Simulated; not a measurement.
# Mg2Cr2O8, a composed functional: a self-consistent calculation at fixed positions

Program: an electronic-structure code (development build), plane waves with its own PAW datasets. The cell is a slab in vacuum. It was generated, and needn't be a real material.

## Input

Lengths are in Å, energies in eV and positions fractional. Keys for the starting density, mixing and convergence are left out.

```yaml
crystal:
  lattice:
    - [4.985753, 0.0, 0.0]
    - [1.918369, -7.809767, 0.0]
    - [0.0, 0.0, 20.38118371]
  atoms:
    - { symbol: Mg, position: [0.864283, 0.796213, 0.52210447] }
    - { symbol: Mg, position: [0.982611, 0.481101, 0.41705134] }
    - { symbol: Cr, position: [0.089908, 0.419727, 0.58294866] }
    - { symbol: Cr, position: [0.583414, 0.188032, 0.44205253] }
    - { symbol: O, position: [0.158637, 0.871033, 0.45803027] }
    - { symbol: O, position: [0.655585, 0.379931, 0.46058729] }
    - { symbol: O, position: [0.560396, 0.705716, 0.56016526] }
    - { symbol: O, position: [0.049116, 0.228672, 0.57063957] }
    - { symbol: O, position: [0.094671, 0.54391, 0.51631014] }
    - { symbol: O, position: [0.644672, 0.058354, 0.51396377] }
    - { symbol: O, position: [0.273287, 0.229298, 0.42474247] }
    - { symbol: O, position: [0.647239, 0.74767, 0.43256765] }
kpoints:
  mp_grid: { grid: [4, 3, 1], shift: [0.0, 0.0, 0.0] }
magnetization:
  spin_polarized: false
scf:
  occupations: { method: cold, width: 0.0852 }
  lower_state_search: "off"
hamiltonian:
  pseudopotentials: { kind: paw }
  xc:
    exchange: { pbe: { weight: 1.0, kappa: 0.726, mu: 0.2023 } }
    correlation: pbesol
efield:
  axis: 3
  dipole_correction: true
basis:
  ecutwfc: 420
```

## Result

- Free energy: -15119.2967 eV per cell, -1259.9414 eV per atom (its zero depends on the PAW datasets)
- Energy extrapolated to zero smearing: -15119.2960 eV per cell
- Valence electrons: 96
- k-points at the start of the run: 7
- Spin: not polarised

Electrons near each atom are the smooth valence density's integral over a sphere (radii in Å: Mg 1.40, Cr 1.40, O 0.95). The spheres may overlap, only waves up to 11 Å⁻¹ are summed, and the values aren't ionic charges.

| Atom | Electrons |
|---|---|
| Mg 1 | 9.34 |
| Mg 2 | 8.77 |
| Cr 3 | 14.59 |
| Cr 4 | 15.50 |
| O 5 | 5.23 |
| O 6 | 5.59 |
| O 7 | 5.30 |
| O 8 | 5.57 |
| O 9 | 5.67 |
| O 10 | 5.51 |
| O 11 | 5.79 |
| O 12 | 5.28 |

Long-wave Fourier components of the smooth valence density, as the integral over the cell of the density times exp(-iG·r), in electrons:

| h k l | d, Å | Re | Im |
|---|---|---|---|
| 0 0 1 | 20.381 | -88.5 | -3.87 |
| 0 0 2 | 10.191 | 68.0 | 7.05 |
| 0 1 0 | 7.810 | -13.0 | -10.4 |
| 0 1 1 | 7.293 | 8.28 | 5.33 |
| 0 1 -1 | 7.293 | 13.2 | 11.6 |
| 0 0 3 | 6.794 | -40.1 | -9.00 |
| 0 1 2 | 6.199 | 0.20 | 2.14 |
| 0 1 -2 | 6.199 | -9.70 | -8.81 |
| 0 1 3 | 5.126 | -10.4 | -9.94 |
| 0 1 -3 | 5.126 | 4.40 | 2.95 |
| 0 0 4 | 5.095 | 11.6 | 9.34 |
| 1 0 0 | 4.842 | 10.1 | 7.42 |
| 1 0 1 | 4.711 | -4.96 | -0.70 |
| 1 0 -1 | 4.711 | -12.3 | -14.9 |

This state isn't known to be the ground state. Spin polarisation was switched off, and a magnetic state may lie much lower.
